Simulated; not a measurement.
# Cd2O2Cl2H2, r2SCAN: a self-consistent calculation at fixed positions

Program: an electronic-structure code (development build), plane waves with its own PAW datasets. The cell is disordered. It was generated, and needn't be a real material.

## Input

Lengths are in Å, energies in eV and positions fractional. Keys for the starting density, mixing and convergence are left out.

```yaml
crystal:
  lattice:
    - [5.282256, 0.048598, 0.114716]
    - [-0.387014, 4.889993, -1.221538]
    - [0.39995, -0.237666, 4.858864]
  atoms:
    - { symbol: Cd, position: [0.459568, 0.212157, 0.169941] }
    - { symbol: Cd, position: [0.192563, 0.723521, 0.679727] }
    - { symbol: O, position: [0.723476, 0.757646, 0.944016] }
    - { symbol: O, position: [0.962901, 0.105172, 0.115045] }
    - { symbol: Cl, position: [0.791507, 0.284621, 0.640434] }
    - { symbol: Cl, position: [0.718452, 0.748168, 0.426109] }
    - { symbol: H, position: [0.401887, 0.342893, 0.745742] }
    - { symbol: H, position: [0.180876, 0.168487, 0.5773] }
kpoints:
  mp_grid: { grid: [4, 4, 4], shift: [0.5, 0.0, 0.0] }
magnetization:
  spin_polarized: false
scf:
  occupations: { method: gaussian, width: 0.0235 }
  lower_state_search: "off"
hamiltonian:
  pseudopotentials: { kind: paw }
  xc: r2scan
basis:
  ecutwfc: 500
```

## Result

- Free energy: -19861.9719 eV per cell, -2482.7465 eV per atom (its zero depends on the PAW datasets)
- Energy extrapolated to zero smearing: -19861.9711 eV per cell
- Valence electrons: 68
- k-points at the start of the run: 32
- Spin: not polarised

Electrons near each atom are the smooth valence density's integral over a sphere (radii in Å: Cd 1.40, O 0.95, Cl 1.28, H 0.66). The spheres may overlap, only waves up to 11 Å⁻¹ are summed, and the values aren't ionic charges.

| Atom | Electrons |
|---|---|
| Cd 1 | 18.39 |
| Cd 2 | 18.40 |
| O 3 | 5.29 |
| O 4 | 5.31 |
| Cl 5 | 6.11 |
| Cl 6 | 6.10 |
| H 7 | 0.49 |
| H 8 | 0.49 |

Long-wave Fourier components of the smooth valence density, as its integral over the cell times exp(-iG·r), in electrons:

| h k l | d, Å | Re | Im |
|---|---|---|---|
| 1 0 0 | 5.250 | -6.02 | -4.01 |
| 0 1 0 | 4.827 | 4.43 | 0.96 |
| 0 0 1 | 4.648 | 1.22 | 1.63 |
| 0 1 -1 | 3.969 | 30.9 | -3.09 |
| 1 0 1 | 3.638 | 1.34 | 18.4 |
| 1 -1 0 | 3.635 | -5.25 | -12.3 |
| 1 1 0 | 3.477 | 4.53 | 14.8 |
| 1 -1 1 | 3.349 | 3.45 | -19.9 |
| 1 0 -1 | 3.341 | -13.7 | -10.4 |
| 1 1 -1 | 3.011 | -11.4 | -12.6 |
| 0 1 1 | 2.950 | -16.1 | -17.9 |
| 2 0 0 | 2.625 | -3.72 | -1.20 |
| 1 1 1 | 2.602 | -3.83 | 16.1 |
| 1 -1 -1 | 2.542 | 15.7 | 11.4 |

This state isn't known to be the ground state.
